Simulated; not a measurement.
# NbRh3N, HSE06: a self-consistent calculation at fixed positions

Program: an electronic-structure code (development build), plane waves with its own PAW datasets. The cell is a known structure type with other elements put in, at an estimated volume. It was generated, and needn't be a real material.

## Input

Lengths are in Å, energies in eV and positions fractional. Keys for the starting density, mixing and convergence are left out.

```yaml
crystal:
  lattice:
    - [3.871422, 0.0, 0.0]
    - [0.0, 3.871422, 0.0]
    - [0.0, 0.0, 3.871422]
  atoms:
    - { symbol: Nb, position: [0.0, 0.0, 0.0], spin: -1.0 }
    - { symbol: Rh, position: [0.0, 0.5, 0.5], spin: -1.0 }
    - { symbol: Rh, position: [0.5, 0.0, 0.5], spin: 1.0 }
    - { symbol: Rh, position: [0.5, 0.5, 0.0], spin: 1.0 }
    - { symbol: "N", position: [0.5, 0.5, 0.5] }
kpoints:
  mp_grid: { grid: [3, 3, 3], shift: [0, 0, 0] }
magnetization:
  spin_polarized: true
scf:
  occupations: { method: cold, width: 0.0251 }
hamiltonian:
  pseudopotentials: { kind: paw }
  xc: hse06
basis:
  ecutwfc: 420
```

## Result

The hybrid ran on the mesh above. Its free energy and density were then corrected to a 5×5×5 mesh, by adding the change that a PBE run showed between the two meshes.

- Free energy: -24150.9279 eV per cell, -4830.1856 eV per atom (its zero depends on the PAW datasets)
- Valence electrons: 69
- k-points at the start of the run: 6
- Spin: collinear
- Total spin moment of the cell: about -0.1 μB

Electrons near each atom are the smooth valence density's integral over a sphere (radii in Å: Nb 1.40, Rh 1.40, N 1.02). The spheres may overlap, only waves up to 11 Å⁻¹ are summed, and the values aren't ionic charges. The spin moments are the program's own, from other spheres that don't overlap.

| Atom | Electrons | Spin moment, μB |
|---|---|---|
| Nb 1 | 11.44 | -0.49 |
| Rh 2 | 17.15 | 0.05 |
| Rh 3 | 17.15 | 0.04 |
| Rh 4 | 17.15 | 0.04 |
| N 5 | 5.56 | 0.04 |

Long-wave Fourier components of the smooth valence density, as its integral over the cell times exp(-iG·r), in electrons:

| h k l | d, Å | Re | Im |
|---|---|---|---|
| 0 0 1 | 3.871 | -8.06 | 0.00 |
| 0 1 0 | 3.871 | -8.06 | 0.00 |
| 1 0 0 | 3.871 | -8.07 | 0.00 |
| 0 1 1 | 2.737 | -0.86 | 0.00 |
| 0 1 -1 | 2.737 | -0.86 | 0.00 |
| 1 0 1 | 2.737 | -0.86 | 0.00 |
| 1 0 -1 | 2.737 | -0.86 | 0.00 |
| 1 1 0 | 2.737 | -0.86 | 0.00 |
| 1 -1 0 | 2.737 | -0.86 | 0.00 |
| 1 1 1 | 2.235 | 25.5 | 0.00 |
| 1 1 -1 | 2.235 | 25.5 | 0.00 |
| 1 -1 1 | 2.235 | 25.5 | 0.00 |
| 1 -1 -1 | 2.235 | 25.5 | 0.00 |
| 0 0 2 | 1.936 | 24.3 | 0.00 |

This state isn't known to be the ground state.
